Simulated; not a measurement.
# CaAu2Ge2SBeO4, r2SCAN: a self-consistent calculation at fixed positions

Program: an electronic-structure code (development build), plane waves with its own PAW datasets. The cell is a stack of two films. It was generated, and needn't be a real material.

## Input

Lengths are in Å, energies in eV and positions fractional. Keys for the starting density, mixing and convergence are left out.

```yaml
crystal:
  lattice:
    - [4.350411, 0.028644, 0.001648]
    - [0.028644, 4.358603, 0.001543]
    - [0.003458, 0.003238, 9.255827]
  atoms:
    - { symbol: Ca, position: [0.770226, 0.510997, 0.067074] }
    - { symbol: Au, position: [0.768866, 0.00903, 0.335133] }
    - { symbol: Au, position: [0.287967, 0.511179, 0.333121] }
    - { symbol: Ge, position: [0.263855, 0.008621, 0.197783] }
    - { symbol: Ge, position: [0.776027, 0.491103, 0.477491] }
    - { symbol: S, position: [0.188287, 0.301448, 0.913319] }
    - { symbol: Be, position: [0.707442, 0.282824, 0.732236] }
    - { symbol: O, position: [0.455446, 0.15153, 0.8193] }
    - { symbol: O, position: [0.827071, 0.014946, 0.633433] }
    - { symbol: O, position: [0.960805, 0.398553, 0.815499] }
    - { symbol: O, position: [0.576726, 0.552901, 0.643593] }
kpoints:
  mp_grid: { grid: [4, 4, 2], shift: [0.0, 0.0, 0.0] }
magnetization:
  spin_polarized: false
scf:
  occupations: { method: cold, width: 0.0722 }
  lower_state_search: "off"
hamiltonian:
  pseudopotentials: { kind: paw }
  xc: r2scan
basis:
  ecutwfc: 500
```

## Result

- Free energy: -40023.6601 eV per cell, -3638.5146 eV per atom (its zero depends on the PAW datasets)
- Energy extrapolated to zero smearing: -40023.6576 eV per cell
- Valence electrons: 108
- k-points at the start of the run: 20
- Spin: not polarised

Electrons near each atom are the smooth valence density's integral over a sphere (radii in Å: Ca 1.40, Au 1.40, Ge 1.40, S 1.32, Be 1.31, O 0.95). The spheres may overlap, only waves up to 11 Å⁻¹ are summed, and the values aren't ionic charges.

| Atom | Electrons |
|---|---|
| Ca 1 | 8.45 |
| Au 2 | 18.05 |
| Au 3 | 18.08 |
| Ge 4 | 13.15 |
| Ge 5 | 13.43 |
| S 6 | 7.65 |
| Be 7 | 6.61 |
| O 8 | 5.90 |
| O 9 | 5.52 |
| O 10 | 6.20 |
| O 11 | 5.73 |

Long-wave Fourier components of the smooth valence density, as its integral over the cell times exp(-iG·r), in electrons:

| h k l | d, Å | Re | Im |
|---|---|---|---|
| 0 0 1 | 9.256 | -17.0 | -25.0 |
| 0 0 2 | 4.628 | -16.5 | 17.7 |
| 0 1 0 | 4.358 | -9.20 | -11.3 |
| 1 0 0 | 4.350 | -1.04 | 11.4 |
| 0 1 1 | 3.944 | 14.0 | -13.5 |
| 0 1 -1 | 3.942 | -1.53 | 2.04 |
| 1 0 1 | 3.938 | -8.36 | -15.5 |
| 1 0 -1 | 3.936 | 12.1 | -16.4 |
| 0 1 2 | 3.174 | -11.9 | -2.93 |
| 0 1 -2 | 3.172 | -27.9 | 9.45 |
| 1 0 2 | 3.171 | 8.34 | 20.2 |
| 1 0 -2 | 3.168 | 1.22 | 16.3 |
| 1 1 0 | 3.099 | -0.38 | -2.07 |
| 0 0 3 | 3.085 | 8.16 | -0.39 |

This state isn't known to be the ground state.
